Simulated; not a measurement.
# PdBi2, PBE: a self-consistent calculation at fixed positions

Program: an electronic-structure code (development build), plane waves with its own PAW datasets. The cell is strained, with displaced atoms. It was generated, and needn't be a real material.

## Input

Lengths are in Å, energies in eV and positions fractional. Keys for the starting density, mixing and convergence are left out.

```yaml
crystal:
  lattice:
    - [-0.045265, 3.361598, -0.028236]
    - [3.370671, -0.045265, -0.090392]
    - [1.837237, 1.712685, -6.457083]
  atoms:
    - { symbol: Pd, position: [0.929935, 0.005429, 0.074108] }
    - { symbol: Bi, position: [0.41663, 0.318264, 0.249971] }
    - { symbol: Bi, position: [0.586034, 0.620561, 0.723788] }
kpoints:
  mp_grid: { grid: [6, 6, 3], shift: [0.5, 0.0, 0.5] }
magnetization:
  spin_polarized: false
scf:
  occupations: { method: gaussian, width: 0.0119 }
  lower_state_search: "off"
hamiltonian:
  pseudopotentials: { kind: paw }
  xc: pbe
basis:
  ecutwfc: 420
```

## Result

- Free energy: -31765.0284 eV per cell, -10588.3428 eV per atom (its zero depends on the PAW datasets)
- Energy extrapolated to zero smearing: -31765.0284 eV per cell
- Valence electrons: 48
- k-points at the start of the run: 54
- Spin: not polarised

Electrons near each atom are the smooth valence density's integral over a sphere (radii in Å: Pd 1.40, Bi 1.40). The spheres may overlap, only waves up to 11 Å⁻¹ are summed, and the values aren't ionic charges.

| Atom | Electrons |
|---|---|
| Pd 1 | 17.65 |
| Bi 2 | 13.16 |
| Bi 3 | 12.75 |

Long-wave Fourier components of the smooth valence density, as its integral over the cell times exp(-iG·r), in electrons:

| h k l | d, Å | Re | Im |
|---|---|---|---|
| 0 0 1 | 6.390 | 12.4 | -7.46 |
| 0 1 1 | 3.300 | -1.74 | -9.58 |
| 1 0 1 | 3.264 | 4.98 | -0.80 |
| 1 0 0 | 3.236 | -3.45 | 5.39 |
| 0 1 0 | 3.212 | 2.64 | -2.35 |
| 0 0 2 | 3.195 | -9.13 | -12.5 |
| 0 1 2 | 2.714 | 15.3 | -5.43 |
| 1 0 2 | 2.662 | 21.9 | -2.98 |
| 1 0 -1 | 2.615 | 14.0 | 7.51 |
| 0 1 -1 | 2.574 | 20.4 | 5.50 |
| 1 -1 0 | 2.412 | 19.1 | 2.22 |
| 1 1 1 | 2.346 | 20.0 | 2.42 |
| 1 -1 -1 | 2.276 | 8.54 | 6.21 |
| 1 1 2 | 2.239 | 4.93 | -5.31 |

This state isn't known to be the ground state.
